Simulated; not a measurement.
# Np2, PBE with spin-orbit coupling: a self-consistent calculation at fixed positions

Program: an electronic-structure code (development build), plane waves with its own PAW datasets. The cell is a known structure type with other elements put in, at an estimated volume. It was generated, and needn't be a real material.

## Input

Lengths are in Å, energies in eV and positions fractional. Keys for the starting density, mixing and convergence are left out.

```yaml
crystal:
  lattice:
    - [1.619095, 2.804352, 0.0]
    - [-1.619095, 2.804352, 0.0]
    - [0.0, 0.0, 5.2291]
  atoms:
    - { symbol: Np, position: [0.33333, 0.33334, 0.25] }
    - { symbol: Np, position: [0.66666, 0.66667, 0.75] }
kpoints:
  mp_grid: { grid: [6, 6, 4], shift: [0.0, 0.0, 0.0] }
magnetization:
  noncollinear: true
  spin_orbit: true
scf:
  occupations: { method: gaussian, width: 0.0323 }
hamiltonian:
  pseudopotentials: { kind: paw_fr }
  xc: pbe
basis:
  ecutwfc: 420
```

## Result

- Free energy: -29310.2129 eV per cell, -14655.1065 eV per atom (its zero depends on the PAW datasets)
- Energy extrapolated to zero smearing: -29310.2096 eV per cell
- Valence electrons: 30
- k-points at the start of the run: 21
- Spin: spinor wavefunctions, with every site's spin moment under 0.01 μB

Electrons near each atom are the smooth valence density's integral over a sphere (radii in Å: Np 1.40). The spheres may overlap, only waves up to 11 Å⁻¹ are summed, and the values aren't ionic charges.

| Atom | Electrons |
|---|---|
| Np 1 | 12.32 |
| Np 2 | 12.32 |

Long-wave Fourier components of the smooth valence density, as the integral over the cell of the density times exp(-iG·r), in electrons:

| h k l | d, Å | Re | Im |
|---|---|---|---|
| 0 1 0 | 2.804 | -5.82 | 0.00 |
| 1 0 0 | 2.804 | -5.82 | 0.00 |
| 1 1 0 | 2.804 | -5.82 | 0.00 |
| 0 0 2 | 2.615 | -10.3 | 0.00 |
| 0 1 1 | 2.471 | -7.97 | 0.00 |
| 0 1 -1 | 2.471 | 7.97 | 0.00 |
| 1 0 1 | 2.471 | -7.97 | 0.00 |
| 1 0 -1 | 2.471 | 7.97 | 0.00 |
| 1 1 1 | 2.471 | 7.97 | 0.00 |
| 1 1 -1 | 2.471 | -7.97 | 0.00 |
| 0 1 2 | 1.912 | 2.45 | 0.00 |
| 0 1 -2 | 1.912 | 2.45 | 0.00 |
| 1 0 2 | 1.912 | 2.45 | 0.00 |
| 1 0 -2 | 1.912 | 2.45 | 0.00 |

A later search on this cell and these settings reached a state 290 meV per atom lower, so the state above isn't the ground state. An open f shell has many self-consistent states, and a run often ends in a higher one.
